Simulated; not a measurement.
# PO3Si, r2SCAN: a self-consistent calculation at fixed positions

Program: an electronic-structure code (development build), plane waves with its own PAW datasets. The cell is a known structure type with other elements put in, at an estimated volume. It was generated, and needn't be a real material.

## Input

Lengths are in Å, energies in eV and positions fractional. Keys for the starting density, mixing and convergence are left out.

```yaml
crystal:
  lattice:
    - [3.355075, 0.0, 0.0]
    - [0.0, 3.355075, 0.0]
    - [0.0, 0.0, 3.355075]
  atoms:
    - { symbol: P, position: [0.5, 0.5, 0.5] }
    - { symbol: O, position: [0.5, 0.0, 0.0] }
    - { symbol: O, position: [0.0, 0.5, 0.0] }
    - { symbol: O, position: [0.0, 0.0, 0.5] }
    - { symbol: Si, position: [0.0, 0.0, 0.0] }
kpoints:
  mp_grid: { grid: [5, 5, 5], shift: [0.5, 0.5, 0.5] }
magnetization:
  spin_polarized: false
scf:
  occupations: { method: fermi_dirac }
  lower_state_search: "off"
hamiltonian:
  pseudopotentials: { kind: paw }
  xc: r2scan
basis:
  ecutwfc: 500
```

## Result

- Free energy: -3100.7641 eV per cell, -620.1528 eV per atom (its zero depends on the PAW datasets)
- Energy extrapolated to zero smearing: -3100.7397 eV per cell
- Valence electrons: 27
- k-points at the start of the run: 10
- Spin: not polarised

Electrons near each atom are the smooth valence density's integral over a sphere (radii in Å: P 1.39, O 0.95, Si 1.40). The spheres may overlap, only waves up to 11 Å⁻¹ are summed, and the values aren't ionic charges.

| Atom | Electrons |
|---|---|
| P 1 | 4.25 |
| O 2 | 6.04 |
| O 3 | 6.04 |
| O 4 | 6.04 |
| Si 5 | 8.55 |

Long-wave Fourier components of the smooth valence density, as its integral over the cell times exp(-iG·r), in electrons:

| h k l | d, Å | Re | Im |
|---|---|---|---|
| 0 0 1 | 3.355 | 3.99 | 0.00 |
| 0 1 0 | 3.355 | 3.99 | 0.00 |
| 1 0 0 | 3.355 | 3.99 | 0.00 |
| 0 1 1 | 2.372 | -2.58 | 0.00 |
| 0 1 -1 | 2.372 | -2.58 | 0.00 |
| 1 0 1 | 2.372 | -2.58 | 0.00 |
| 1 0 -1 | 2.372 | -2.58 | 0.00 |
| 1 1 0 | 2.372 | -2.58 | 0.00 |
| 1 -1 0 | 2.372 | -2.58 | 0.00 |
| 1 1 1 | 1.937 | -9.15 | 0.00 |
| 1 1 -1 | 1.937 | -9.15 | 0.00 |
| 1 -1 1 | 1.937 | -9.15 | 0.00 |
| 1 -1 -1 | 1.937 | -9.15 | 0.00 |
| 0 0 2 | 1.677 | 6.92 | 0.00 |

This state isn't known to be the ground state.
